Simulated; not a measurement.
# MgIn, PBE: a self-consistent calculation at fixed positions

Program: an electronic-structure code (development build), plane waves with its own PAW datasets. The cell is a crystal's, with a point defect. It was generated, and needn't be a real material.

## Input

Lengths are in Å, energies in eV and positions fractional. Keys for the starting density, mixing and convergence are left out.

```yaml
crystal:
  lattice:
    - [0.002393, 3.286021, 3.285735]
    - [3.182328, 0.058506, 3.229623]
    - [3.167498, 3.215078, 0.073336]
  atoms:
    - { symbol: Mg, position: [0.455753, 0.516592, 0.564862] }
    - { symbol: In, position: [0.287647, 0.134939, 0.322345] }
kpoints:
  mp_grid: { grid: [5, 5, 5], shift: [0.0, 0.0, 0.0] }
magnetization:
  spin_polarized: false
scf:
  occupations: { method: fermi_dirac }
  lower_state_search: "off"
hamiltonian:
  pseudopotentials: { kind: paw }
  xc: pbe
basis:
  ecutwfc: 420
```

## Result

- Free energy: -7519.7076 eV per cell, -3759.8538 eV per atom (its zero depends on the PAW datasets)
- Energy extrapolated to zero smearing: -7519.6769 eV per cell
- Valence electrons: 23
- k-points at the start of the run: 63
- Spin: not polarised

Electrons near each atom are the smooth valence density's integral over a sphere (radii in Å: Mg 1.40, In 1.40). The spheres may overlap, only waves up to 11 Å⁻¹ are summed, and the values aren't ionic charges.

| Atom | Electrons |
|---|---|
| Mg 1 | 9.10 |
| In 2 | 11.53 |

Long-wave Fourier components of the smooth valence density, as the integral over the cell of the density times exp(-iG·r), in electrons:

| h k l | d, Å | Re | Im |
|---|---|---|---|
| 1 1 1 | 3.751 | -7.79 | 10.7 |
| 1 0 0 | 3.748 | -9.52 | -10.8 |
| 0 1 0 | 3.663 | -1.75 | -5.68 |
| 0 0 1 | 3.640 | -10.8 | -4.82 |
| 1 0 1 | 3.219 | 1.08 | 4.16 |
| 1 1 0 | 3.219 | 0.13 | -2.49 |
| 0 1 1 | 3.174 | -1.31 | -5.67 |
| 2 1 1 | 2.324 | 12.0 | -0.90 |
| 1 2 1 | 2.266 | 9.83 | 1.78 |
| 1 -1 0 | 2.265 | 8.90 | -2.27 |
| 1 1 2 | 2.256 | 10.1 | -6.00 |
| 1 0 -1 | 2.254 | 10.3 | 5.14 |
| 0 1 -1 | 2.232 | 7.86 | 6.84 |
| 2 2 1 | 1.962 | -3.38 | -3.61 |

This state isn't known to be the ground state.
